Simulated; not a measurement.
# Pr3Sn3GeLi4, PBE: a self-consistent calculation at fixed positions

Program: an electronic-structure code (development build), plane waves with its own PAW datasets. The cell is a crystal's, with a point defect. It was generated, and needn't be a real material.

## Input

Lengths are in Å, energies in eV and positions fractional. Keys for the starting density, mixing and convergence are left out.

```yaml
crystal:
  lattice:
    - [0.000215, 7.178442, -0.0008]
    - [4.659712, 0.000139, 0.000686]
    - [2.328825, 3.590152, -7.728199]
  atoms:
    - { symbol: Pr, position: [0.011605, 0.034791, 0.030607] }
    - { symbol: Pr, position: [0.374034, 0.884743, 0.252832] }
    - { symbol: Pr, position: [0.628255, 0.082418, 0.762183] }
    - { symbol: Sn, position: [0.657111, 0.474645, 0.036251] }
    - { symbol: Sn, position: [0.360672, 0.450235, 0.977003] }
    - { symbol: Sn, position: [0.202722, 0.244793, 0.563375] }
    - { symbol: Ge, position: [0.802805, 0.757252, 0.422239] }
    - { symbol: Li, position: [0.627075, 0.349515, 0.36826] }
    - { symbol: Li, position: [0.045688, 0.315711, 0.340004] }
    - { symbol: Li, position: [0.397016, 0.663407, 0.613703] }
    - { symbol: Li, position: [0.977263, 0.689269, 0.650854] }
kpoints:
  mp_grid: { grid: [3, 4, 3], shift: [0.0, 0.5, 0.5] }
magnetization:
  spin_polarized: false
scf:
  occupations: { method: fermi_dirac }
  lower_state_search: "off"
hamiltonian:
  pseudopotentials: { kind: paw }
  xc: pbe
basis:
  ecutwfc: 420
```

## Result

- Free energy: -43992.5520 eV per cell, -3999.3229 eV per atom (its zero depends on the PAW datasets)
- Energy extrapolated to zero smearing: -43991.8250 eV per cell
- Valence electrons: 107
- k-points at the start of the run: 18
- Spin: not polarised

Electrons near each atom are the smooth valence density's integral over a sphere (radii in Å: Pr 1.40, Sn 1.40, Ge 1.40, Li 1.40). The spheres may overlap, only waves up to 11 Å⁻¹ are summed, and the values aren't ionic charges.

| Atom | Electrons |
|---|---|
| Pr 1 | 10.37 |
| Pr 2 | 10.44 |
| Pr 3 | 10.39 |
| Sn 4 | 12.59 |
| Sn 5 | 12.67 |
| Sn 6 | 12.35 |
| Ge 7 | 12.83 |
| Li 8 | 2.83 |
| Li 9 | 2.81 |
| Li 10 | 2.79 |
| Li 11 | 2.77 |

Long-wave Fourier components of the smooth valence density, as its integral over the cell times exp(-iG·r), in electrons:

| h k l | d, Å | Re | Im |
|---|---|---|---|
| 0 0 1 | 7.728 | 6.34 | -4.77 |
| 1 0 1 | 6.511 | -11.4 | -1.20 |
| 1 0 0 | 6.510 | -9.90 | 0.42 |
| 0 1 0 | 4.462 | -2.11 | -4.40 |
| 0 1 1 | 4.461 | 3.28 | -7.46 |
| 1 0 2 | 4.186 | -3.38 | -4.01 |
| 1 0 -1 | 4.185 | -12.4 | 1.95 |
| 1 1 1 | 3.909 | 16.1 | -2.48 |
| 1 -1 0 | 3.908 | 24.2 | -1.50 |
| 0 0 2 | 3.864 | 22.0 | -0.92 |
| 2 0 1 | 3.589 | 24.9 | -1.13 |
| 1 -1 1 | 3.488 | -5.43 | -4.00 |
| 1 1 0 | 3.488 | -2.92 | 0.28 |
| 1 1 2 | 3.488 | -4.05 | -5.81 |

This state isn't known to be the ground state.
